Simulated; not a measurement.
# S8Cr5Tl, a composed functional: a self-consistent calculation at fixed positions

Program: an electronic-structure code (development build), plane waves with its own PAW datasets. The cell is a slab in vacuum. It was generated, and needn't be a real material.

## Input

Lengths are in Å, energies in eV and positions fractional. Keys for the starting density, mixing and convergence are left out.

```yaml
crystal:
  lattice:
    - [8.697935, 0.0, 0.0]
    - [1.555873, -8.684042, 0.0]
    - [0.0, 0.0, 19.91385916]
  atoms:
    - { symbol: S, position: [0.658478, 0.837995, 0.47590275] }
    - { symbol: S, position: [0.327327, 0.139595, 0.49944206] }
    - { symbol: Cr, position: [0.807122, 0.600558, 0.46000274], spin: 3.0 }
    - { symbol: Cr, position: [0.175179, 0.383547, 0.5262398], spin: 3.0 }
    - { symbol: S, position: [0.002752, 0.316885, 0.44372439] }
    - { symbol: S, position: [0.009011, 0.611716, 0.54595078] }
    - { symbol: Cr, position: [0.505606, 0.277162, 0.51538757], spin: 3.0 }
    - { symbol: Cr, position: [0.487173, 0.662579, 0.46078756], spin: 3.0 }
    - { symbol: S, position: [0.67533, 0.160898, 0.42683841] }
    - { symbol: S, position: [0.309877, 0.78846, 0.56025062] }
    - { symbol: S, position: [0.663257, 0.502297, 0.53711] }
    - { symbol: S, position: [0.328704, 0.474727, 0.44854587] }
    - { symbol: Cr, position: [0.513934, 0.938241, 0.57316159], spin: 3.0 }
    - { symbol: Tl, position: [0.023112, 0.96284, 0.48812049] }
kpoints:
  mp_grid: { grid: [2, 2, 1], shift: [0.0, 0.0, 0.0] }
magnetization:
  spin_polarized: true
scf:
  occupations: { method: methfessel_paxton, width: 0.0111 }
hamiltonian:
  pseudopotentials: { kind: paw }
  xc:
    exchange: { pbe: { weight: 1.0, kappa: 0.901, mu: 0.2046 } }
    correlation: pbesol
efield:
  axis: 3
  dipole_correction: true
basis:
  ecutwfc: 420
```

## Result

- Free energy: -35545.4836 eV per cell, -2538.9631 eV per atom (its zero depends on the PAW datasets)
- Energy extrapolated to zero smearing: -35545.4837 eV per cell
- Valence electrons: 131
- k-points at the start of the run: 4
- Spin: collinear
- Total spin moment of the cell: about 15.0 μB

Electrons near each atom are the smooth valence density's integral over a sphere (radii in Å: S 1.32, Cr 1.40, Tl 1.40). The spheres may overlap, only waves up to 11 Å⁻¹ are summed, and the values aren't ionic charges. The spin moments are the program's own, from other spheres that don't overlap.

| Atom | Electrons | Spin moment, μB |
|---|---|---|
| S 1 | 5.40 | -0.14 |
| S 2 | 5.39 | -0.12 |
| Cr 3 | 13.22 | 2.79 |
| Cr 4 | 13.36 | 2.57 |
| S 5 | 5.11 | -0.25 |
| S 6 | 5.22 | -0.21 |
| Cr 7 | 13.27 | 2.60 |
| Cr 8 | 13.16 | 2.98 |
| S 9 | 5.00 | -0.51 |
| S 10 | 5.15 | -0.25 |
| S 11 | 5.28 | -0.19 |
| S 12 | 5.32 | -0.20 |
| Cr 13 | 12.94 | 3.38 |
| Tl 14 | 11.11 | 0.00 |

Long-wave Fourier components of the smooth valence density, as its integral over the cell times exp(-iG·r), in electrons:

| h k l | d, Å | Re | Im |
|---|---|---|---|
| 0 0 1 | 19.914 | -124 | -0.29 |
| 0 0 2 | 9.957 | 106 | 0.82 |
| 0 1 0 | 8.684 | -12.7 | 3.70 |
| 1 0 0 | 8.562 | -21.4 | -1.61 |
| 0 1 1 | 7.960 | 11.5 | 2.56 |
| 0 1 -1 | 7.960 | 14.1 | -8.64 |
| 1 0 1 | 7.865 | 25.8 | -2.23 |
| 1 0 -1 | 7.865 | 13.5 | 6.05 |
| 1 1 0 | 6.718 | -18.1 | -3.50 |
| 0 0 3 | 6.638 | -80.6 | -1.75 |
| 0 1 2 | 6.545 | -12.0 | -8.70 |
| 0 1 -2 | 6.545 | -14.0 | 11.0 |
| 1 0 2 | 6.492 | -26.0 | 4.41 |
| 1 0 -2 | 6.492 | -3.62 | -9.85 |

This state isn't known to be the ground state.
